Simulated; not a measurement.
# HgBa, r2SCAN: a self-consistent calculation at fixed positions

Program: an electronic-structure code (development build), plane waves with its own PAW datasets. The cell is a known structure type with other elements put in, at an estimated volume. It was generated, and needn't be a real material.

## Input

Lengths are in Å, energies in eV and positions fractional. Keys for the starting density, mixing and convergence are left out.

```yaml
crystal:
  lattice:
    - [1.92056, 3.3265, 0.0]
    - [-1.92056, 3.3265, 0.0]
    - [0.0, -2.217667, 4.678949]
  atoms:
    - { symbol: Hg, position: [0.0, 0.0, 0.0] }
    - { symbol: Ba, position: [0.5, 0.5, 0.5] }
kpoints:
  mp_grid: { grid: [6, 6, 4], shift: [0.0, 0.0, 0.5] }
magnetization:
  spin_polarized: false
scf:
  occupations: { method: gaussian, width: 0.0215 }
  lower_state_search: "off"
hamiltonian:
  pseudopotentials: { kind: paw }
  xc: r2scan
basis:
  ecutwfc: 500
```

## Result

- Free energy: -19792.5007 eV per cell, -9896.2503 eV per atom (its zero depends on the PAW datasets)
- Energy extrapolated to zero smearing: -19792.5004 eV per cell
- Valence electrons: 30
- k-points at the start of the run: 42
- Spin: not polarised

Electrons near each atom are the smooth valence density's integral over a sphere (radii in Å: Hg 1.40, Ba 1.40). The spheres may overlap, only waves up to 11 Å⁻¹ are summed, and the values aren't ionic charges.

| Atom | Electrons |
|---|---|
| Hg 1 | 18.72 |
| Ba 2 | 7.48 |

Long-wave Fourier components of the smooth valence density, as its integral over the cell times exp(-iG·r), in electrons:

| h k l | d, Å | Re | Im |
|---|---|---|---|
| 0 0 1 | 4.679 | 10.2 | 0.00 |
| 0 1 0 | 3.237 | 9.44 | 0.00 |
| 1 0 0 | 3.237 | 9.44 | 0.00 |
| 1 1 -1 | 3.237 | 9.45 | 0.00 |
| 0 1 -1 | 3.006 | 16.0 | 0.00 |
| 1 0 -1 | 3.006 | 16.0 | 0.00 |
| 1 1 0 | 3.006 | 15.9 | 0.00 |
| 0 1 1 | 2.414 | 12.0 | 0.00 |
| 1 0 1 | 2.414 | 12.0 | 0.00 |
| 1 1 -2 | 2.414 | 12.0 | 0.00 |
| 0 0 2 | 2.340 | 11.4 | 0.00 |
| 1 1 1 | 2.145 | 7.13 | 0.00 |
| 0 1 -2 | 2.145 | 7.13 | 0.00 |
| 1 0 -2 | 2.145 | 7.13 | 0.00 |

This state isn't known to be the ground state.
